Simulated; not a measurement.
# Cl12Cu8Rb4, a composed functional: a self-consistent calculation at fixed positions

Program: an electronic-structure code (development build), plane waves with its own PAW datasets. The cell is a slab in vacuum. It was generated, and needn't be a real material.

## Input

Lengths are in Å, energies in eV and positions fractional. Keys for the starting density, mixing and convergence are left out.

```yaml
crystal:
  lattice:
    - [7.499325, 0.0, 0.0]
    - [1.396825, -9.499737, 0.0]
    - [0.0, 0.0, 25.20929478]
  atoms:
    - { symbol: Cl, position: [0.565935, 0.474563, 0.46358859] }
    - { symbol: Cl, position: [0.509878, 0.842523, 0.63741094] }
    - { symbol: Cl, position: [0.338389, 0.058624, 0.44682022] }
    - { symbol: Cl, position: [0.261688, 0.434778, 0.61656338] }
    - { symbol: Cl, position: [0.800813, 0.436743, 0.33953644] }
    - { symbol: Cl, position: [0.74767, 0.795861, 0.51361496] }
    - { symbol: Cl, position: [0.148164, 0.756932, 0.38795029] }
    - { symbol: Cl, position: [0.06569, 0.124005, 0.56710696] }
    - { symbol: Cu, position: [0.828259, 0.207374, 0.33717722] }
    - { symbol: Cu, position: [0.758274, 0.551034, 0.51281454] }
    - { symbol: Cu, position: [0.10691, 0.164578, 0.48119087] }
    - { symbol: Cu, position: [0.019196, 0.544105, 0.66282278] }
    - { symbol: Cu, position: [0.133896, 0.000509, 0.39105231] }
    - { symbol: Cu, position: [0.094695, 0.355703, 0.57579481] }
    - { symbol: Cu, position: [0.785088, 0.392922, 0.42758207] }
    - { symbol: Cu, position: [0.740458, 0.749391, 0.60130086] }
    - { symbol: Rb, position: [0.667704, 0.790969, 0.37783523] }
    - { symbol: Rb, position: [0.596846, 0.170138, 0.55409544] }
    - { symbol: Rb, position: [0.276344, 0.378801, 0.3624637] }
    - { symbol: Rb, position: [0.244521, 0.739679, 0.53261096] }
    - { symbol: Cl, position: [0.081729, 0.443728, 0.4755303] }
    - { symbol: Cl, position: [0.978408, 0.818808, 0.65763094] }
    - { symbol: Cl, position: [0.84664, 0.088069, 0.4277993] }
    - { symbol: Cl, position: [0.764493, 0.486004, 0.60660093] }
kpoints:
  mp_grid: { grid: [3, 2, 1], shift: [0.0, 0.5, 0.0] }
magnetization:
  spin_polarized: false
scf:
  occupations: { method: fermi_dirac }
  lower_state_search: "off"
hamiltonian:
  pseudopotentials: { kind: paw }
  xc: { exchange: { rpbe: 0.69, b88: 0.31 }, correlation: pbe }
efield:
  axis: 3
  dipole_correction: true
basis:
  ecutwfc: 420
```

## Result

- Free energy: -79171.3220 eV per cell, -3298.8051 eV per atom (its zero depends on the PAW datasets)
- Energy extrapolated to zero smearing: -79171.1665 eV per cell
- Valence electrons: 272
- k-points at the start of the run: 3
- Spin: not polarised

Electrons near each atom are the smooth valence density's integral over a sphere (radii in Å: Cl 1.28, Cu 1.40, Rb 1.40). The spheres may overlap, only waves up to 11 Å⁻¹ are summed, and the values aren't ionic charges.

| Atom | Electrons |
|---|---|
| Cl 1 | 6.61 |
| Cl 2 | 6.32 |
| Cl 3 | 6.41 |
| Cl 4 | 6.63 |
| Cl 5 | 6.31 |
| Cl 6 | 6.29 |
| Cl 7 | 6.22 |
| Cl 8 | 6.28 |
| Cu 9 | 18.29 |
| Cu 10 | 18.64 |
| Cu 11 | 18.74 |
| Cu 12 | 18.15 |
| Cu 13 | 18.49 |
| Cu 14 | 19.07 |
| Cu 15 | 18.93 |
| Cu 16 | 18.75 |
| Rb 17 | 7.43 |
| Rb 18 | 7.43 |
| Rb 19 | 7.43 |
| Rb 20 | 7.44 |
| Cl 21 | 6.21 |
| Cl 22 | 6.15 |
| Cl 23 | 6.22 |
| Cl 24 | 6.23 |

Long-wave Fourier components of the smooth valence density, as the integral over the cell of the density times exp(-iG·r), in electrons:

| h k l | d, Å | Re | Im |
|---|---|---|---|
| 0 0 1 | 25.209 | -218 | -3.87 |
| 0 0 2 | 12.605 | 94.0 | 4.34 |
| 0 1 0 | 9.500 | -34.8 | -22.0 |
| 0 1 1 | 8.889 | -8.94 | -5.96 |
| 0 1 -1 | 8.889 | 62.4 | 45.9 |
| 0 0 3 | 8.403 | 15.6 | -1.30 |
| 0 1 2 | 7.586 | 31.8 | 19.2 |
| 0 1 -2 | 7.586 | -52.2 | -51.2 |
| 1 0 0 | 7.420 | 71.9 | 33.5 |
| 1 0 1 | 7.118 | -46.1 | -21.3 |
| 1 0 -1 | 7.118 | -60.2 | -27.6 |
| 1 0 2 | 6.394 | 9.94 | 4.81 |
| 1 0 -2 | 6.394 | 15.7 | 6.47 |
| 1 1 0 | 6.310 | -27.0 | -62.7 |

This state isn't known to be the ground state.
